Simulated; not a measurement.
# Ba4Ge2Ga2N2, a composed functional: a self-consistent calculation at fixed positions

Program: an electronic-structure code (development build), plane waves with its own PAW datasets. The cell is strained, with displaced atoms. It was generated, and needn't be a real material.

## Input

Lengths are in Å, energies in eV and positions fractional. Keys for the starting density, mixing and convergence are left out.

```yaml
crystal:
  lattice:
    - [7.261687, 0.013428, 0.013647]
    - [0.007798, 4.211684, 0.001773]
    - [-3.001029, -0.001869, 8.870308]
  atoms:
    - { symbol: Ba, position: [0.776888, 0.249324, 0.028752] }
    - { symbol: Ba, position: [0.214035, 0.761321, 0.970012] }
    - { symbol: Ba, position: [0.817822, 0.276909, 0.622916] }
    - { symbol: Ba, position: [0.179246, 0.751441, 0.377476] }
    - { symbol: Ge, position: [0.34291, 0.263829, 0.704967] }
    - { symbol: Ge, position: [0.641594, 0.763775, 0.289196] }
    - { symbol: Ga, position: [0.461088, 0.249294, 0.256335] }
    - { symbol: Ga, position: [0.537423, 0.753801, 0.755538] }
    - { symbol: "N", position: [0.189374, 0.227566, 0.176067] }
    - { symbol: "N", position: [0.822375, 0.728889, 0.826102] }
kpoints:
  mp_grid: { grid: [3, 4, 2], shift: [0.5, 0.5, 0.5] }
magnetization:
  spin_polarized: false
scf:
  occupations: { method: fermi_dirac }
  lower_state_search: "off"
hamiltonian:
  pseudopotentials: { kind: paw }
  xc: { exchange: b88, correlation: pbe }
basis:
  ecutwfc: 420
```

## Result

- Free energy: -40864.9622 eV per cell, -4086.4962 eV per atom (its zero depends on the PAW datasets)
- Energy extrapolated to zero smearing: -40864.9450 eV per cell
- Valence electrons: 104
- k-points at the start of the run: 12
- Spin: not polarised

Electrons near each atom are the smooth valence density's integral over a sphere (radii in Å: Ba 1.40, Ge 1.40, Ga 1.40, N 1.02). The spheres may overlap, only waves up to 11 Å⁻¹ are summed, and the values aren't ionic charges.

| Atom | Electrons |
|---|---|
| Ba 1 | 7.39 |
| Ba 2 | 7.39 |
| Ba 3 | 7.39 |
| Ba 4 | 7.38 |
| Ge 5 | 12.95 |
| Ge 6 | 12.98 |
| Ga 7 | 12.47 |
| Ga 8 | 12.30 |
| N 9 | 4.73 |
| N 10 | 4.70 |

Long-wave Fourier components of the smooth valence density, as its integral over the cell times exp(-iG·r), in electrons:

| h k l | d, Å | Re | Im |
|---|---|---|---|
| 0 0 1 | 8.876 | 1.99 | -0.08 |
| 1 0 0 | 6.883 | -25.0 | -0.85 |
| 1 0 -1 | 6.542 | 4.46 | -0.50 |
| 1 0 1 | 4.755 | 4.58 | 1.94 |
| 0 0 2 | 4.438 | -35.6 | 1.04 |
| 1 0 -2 | 4.428 | 34.3 | 1.63 |
| 0 1 0 | 4.212 | -0.13 | 0.09 |
| 0 1 1 | 3.806 | -0.36 | -2.07 |
| 0 1 -1 | 3.804 | 2.32 | 4.34 |
| 2 0 -1 | 3.621 | 15.4 | 0.75 |
| 1 1 0 | 3.599 | -12.5 | -0.72 |
| 1 -1 0 | 3.587 | 11.4 | -0.24 |
| 1 1 -1 | 3.546 | -2.39 | -1.03 |
| 1 -1 -1 | 3.536 | 2.19 | -0.71 |

This state isn't known to be the ground state.
